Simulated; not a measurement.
# S4GeHgCu2, PBEsol +U: a self-consistent calculation at fixed positions

Program: an electronic-structure code (development build), plane waves with its own PAW datasets. The cell matches entry 1532032 of the Crystallography Open Database, at 0.991 times its volume per atom.

## Input

Lengths are in Å, energies in eV and positions fractional. Keys for the starting density, mixing and convergence are left out.

```yaml
crystal:
  lattice:
    - [0.0, 5.47143, 0.0]
    - [5.47143, 0.0, 0.0]
    - [2.735715, 2.735715, -5.255905]
  atoms:
    - { symbol: S, position: [0.4, 0.4, 0.7358] }
    - { symbol: S, position: [0.6, 0.1358, 0.2642] }
    - { symbol: S, position: [0.8642, 0.8642, 0.7358] }
    - { symbol: S, position: [0.1358, 0.6, 0.2642] }
    - { symbol: Ge, position: [0.5, 0.5, 0.0] }
    - { symbol: Hg, position: [0.0, 0.0, 0.0] }
    - { symbol: Cu, position: [0.75, 0.25, 0.5] }
    - { symbol: Cu, position: [0.25, 0.75, 0.5] }
kpoints:
  mp_grid: { grid: [4, 4, 4], shift: [0.0, 0.0, 0.0] }
magnetization:
  spin_polarized: true
scf:
  occupations: { method: tetrahedron }
hamiltonian:
  pseudopotentials: { kind: paw }
  xc: pbesol
  hubbard:
    projectors: all-electron-ortho-atomic
    sites: [{ species: Cu, l: d, u_eff: 2.6 }]
    double_counting: amf
basis:
  ecutwfc: 420
```

## Result

- Free energy: -34641.1918 eV per cell, -4330.1490 eV per atom (its zero depends on the PAW datasets)
- Valence electrons: 96
- k-points at the start of the run: 13
- Spin: collinear, with every site's spin moment under 0.01 μB

Electrons near each atom are the smooth valence density's integral over a sphere (radii in Å: S 1.32, Ge 1.40, Hg 1.40, Cu 1.40). The spheres may overlap, only waves up to 11 Å⁻¹ are summed, and the values aren't ionic charges.

| Atom | Electrons |
|---|---|
| S 1 | 5.44 |
| S 2 | 5.44 |
| S 3 | 5.44 |
| S 4 | 5.44 |
| Ge 5 | 13.30 |
| Hg 6 | 18.75 |
| Cu 7 | 18.84 |
| Cu 8 | 18.84 |

Long-wave Fourier components of the smooth valence density, as its integral over the cell times exp(-iG·r), in electrons:

| h k l | d, Å | Re | Im |
|---|---|---|---|
| 0 0 1 | 5.256 | -7.23 | 0.00 |
| 0 1 0 | 4.853 | 3.35 | 0.00 |
| 0 1 1 | 4.853 | 3.35 | 0.00 |
| 1 0 0 | 4.853 | 3.35 | 0.00 |
| 1 0 1 | 4.853 | 3.35 | 0.00 |
| 1 1 1 | 3.869 | -6.33 | 0.00 |
| 1 -1 0 | 3.869 | -6.33 | 0.00 |
| 1 1 0 | 3.116 | 52.2 | 10.9 |
| 1 1 2 | 3.116 | 52.2 | -10.9 |
| 1 -1 1 | 3.116 | 52.2 | 10.9 |
| 1 -1 -1 | 3.116 | 52.2 | -10.9 |
| 0 1 2 | 2.951 | 3.79 | 0.00 |
| 0 1 -1 | 2.951 | 3.79 | 0.00 |
| 1 0 2 | 2.951 | 3.79 | 0.00 |

This state isn't known to be the ground state.
